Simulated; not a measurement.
# La2GeMgO6, r2SCAN: a self-consistent calculation at fixed positions

Program: an electronic-structure code (development build), plane waves with its own PAW datasets. The cell is strained, with displaced atoms. It was generated, and needn't be a real material.

## Input

Lengths are in Å, energies in eV and positions fractional. Keys for the starting density, mixing and convergence are left out.

```yaml
crystal:
  lattice:
    - [2.795564, 1.61385, 4.50868]
    - [-2.796233, 1.615831, 4.508386]
    - [0.001381, -3.230347, 4.508772]
  atoms:
    - { symbol: La, position: [0.738387, 0.771642, 0.756494] }
    - { symbol: Ge, position: [0.530402, 0.514039, 0.502777] }
    - { symbol: Mg, position: [0.031643, 0.98749, 0.992647] }
    - { symbol: O, position: [0.69156, 0.243619, 0.804986] }
    - { symbol: O, position: [0.777532, 0.725629, 0.237179] }
    - { symbol: O, position: [0.249691, 0.793316, 0.692456] }
    - { symbol: O, position: [0.233128, 0.325005, 0.710471] }
    - { symbol: O, position: [0.761988, 0.224638, 0.293412] }
    - { symbol: O, position: [0.30525, 0.776678, 0.196144] }
    - { symbol: La, position: [0.239394, 0.256047, 0.251141] }
kpoints:
  mp_grid: { grid: [4, 4, 4], shift: [0.5, 0.5, 0.5] }
magnetization:
  spin_polarized: false
scf:
  occupations: { method: fermi_dirac }
  lower_state_search: "off"
hamiltonian:
  pseudopotentials: { kind: paw }
  xc: r2scan
basis:
  ecutwfc: 500
```

## Result

- Free energy: -22184.7216 eV per cell, -2218.4722 eV per atom (its zero depends on the PAW datasets)
- Energy extrapolated to zero smearing: -22184.7216 eV per cell
- Valence electrons: 82
- k-points at the start of the run: 32
- Spin: not polarised

Electrons near each atom are the smooth valence density's integral over a sphere (radii in Å: La 1.40, Ge 1.40, Mg 1.40, O 0.95). The spheres may overlap, only waves up to 11 Å⁻¹ are summed, and the values aren't ionic charges.

| Atom | Electrons |
|---|---|
| La 1 | 8.09 |
| Ge 2 | 14.28 |
| Mg 3 | 10.00 |
| O 4 | 5.76 |
| O 5 | 5.80 |
| O 6 | 5.79 |
| O 7 | 5.73 |
| O 8 | 5.73 |
| O 9 | 5.76 |
| La 10 | 8.08 |

Long-wave Fourier components of the smooth valence density, as its integral over the cell times exp(-iG·r), in electrons:

| h k l | d, Å | Re | Im |
|---|---|---|---|
| 0 0 1 | 4.561 | -3.49 | 0.23 |
| 0 1 0 | 4.561 | -2.24 | 1.89 |
| 1 0 0 | 4.559 | -4.95 | 0.35 |
| 1 1 1 | 4.509 | -7.21 | 2.77 |
| 1 0 1 | 3.939 | 16.2 | -2.64 |
| 1 1 0 | 3.938 | 16.1 | -3.22 |
| 0 1 1 | 3.937 | 17.0 | 0.64 |
| 0 1 -1 | 2.798 | 15.0 | 1.44 |
| 1 0 -1 | 2.796 | 12.4 | -0.12 |
| 1 -1 0 | 2.796 | 13.5 | -1.56 |
| 1 1 2 | 2.773 | 14.8 | -1.75 |
| 1 2 1 | 2.773 | 14.1 | -2.89 |
| 2 1 1 | 2.772 | 13.7 | -5.77 |
| 1 1 -1 | 2.385 | 2.13 | 0.59 |

This state isn't known to be the ground state.
